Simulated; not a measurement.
# KSnAg2Ga4, r2SCAN: a self-consistent calculation at fixed positions

Program: an electronic-structure code (development build), plane waves with its own PAW datasets. The cell is a known structure type with other elements put in, then strained and with its atoms displaced. It was generated, and needn't be a real material.

## Input

Lengths are in Å, energies in eV and positions fractional. Keys for the starting density, mixing and convergence are left out.

```yaml
crystal:
  lattice:
    - [-3.411184, 3.629726, 3.960711]
    - [3.439457, -3.669149, 4.020299]
    - [3.394242, 3.653074, -3.996171]
  atoms:
    - { symbol: K, position: [0.006908, 0.006147, 0.004386] }
    - { symbol: Sn, position: [0.495853, 0.490139, 0.983466] }
    - { symbol: Ag, position: [0.695853, 0.197097, 0.505449] }
    - { symbol: Ag, position: [0.280329, 0.796323, 0.483127] }
    - { symbol: Ga, position: [0.533732, 0.534734, 0.398016] }
    - { symbol: Ga, position: [0.142323, 0.164823, 0.628535] }
    - { symbol: Ga, position: [0.447459, 0.878409, 0.016799] }
    - { symbol: Ga, position: [0.87582, 0.473037, 0.001553] }
kpoints:
  mp_grid: { grid: [4, 4, 4], shift: [0.0, 0.0, 0.5] }
magnetization:
  spin_polarized: false
scf:
  occupations: { method: fermi_dirac }
  lower_state_search: "off"
hamiltonian:
  pseudopotentials: { kind: paw }
  xc: r2scan
basis:
  ecutwfc: 500
```

## Result

- Free energy: -37945.8175 eV per cell, -4743.2272 eV per atom (its zero depends on the PAW datasets)
- Energy extrapolated to zero smearing: -37945.7609 eV per cell
- Valence electrons: 113
- k-points at the start of the run: 32
- Spin: not polarised

Electrons near each atom are the smooth valence density's integral over a sphere (radii in Å: K 1.40, Sn 1.40, Ag 1.40, Ga 1.40). The spheres may overlap, only waves up to 11 Å⁻¹ are summed, and the values aren't ionic charges.

| Atom | Electrons |
|---|---|
| K 1 | 7.87 |
| Sn 2 | 12.79 |
| Ag 3 | 18.11 |
| Ag 4 | 18.06 |
| Ga 5 | 11.92 |
| Ga 6 | 12.17 |
| Ga 7 | 11.94 |
| Ga 8 | 12.05 |

Long-wave Fourier components of the smooth valence density, as its integral over the cell times exp(-iG·r), in electrons:

| h k l | d, Å | Re | Im |
|---|---|---|---|
| 0 1 -1 | 5.406 | -24.3 | 1.21 |
| 1 0 0 | 5.353 | -19.7 | -3.43 |
| 0 1 0 | 5.209 | -2.53 | -2.12 |
| 1 0 -1 | 5.173 | 0.32 | -3.06 |
| 1 -1 0 | 4.995 | -11.3 | -2.27 |
| 0 0 1 | 4.972 | -8.73 | -0.08 |
| 1 1 -1 | 3.990 | -26.8 | -1.64 |
| 1 -1 1 | 3.641 | 10.9 | 2.64 |
| 1 -1 -1 | 3.417 | 11.7 | -5.33 |
| 0 2 -1 | 3.136 | 34.7 | 29.4 |
| 1 1 -2 | 3.114 | 33.0 | -29.2 |
| 1 1 0 | 3.110 | 30.7 | -25.8 |
| 2 0 -1 | 3.100 | 31.8 | 33.0 |
| 1 -2 1 | 2.998 | 10.5 | 16.7 |

This state isn't known to be the ground state.
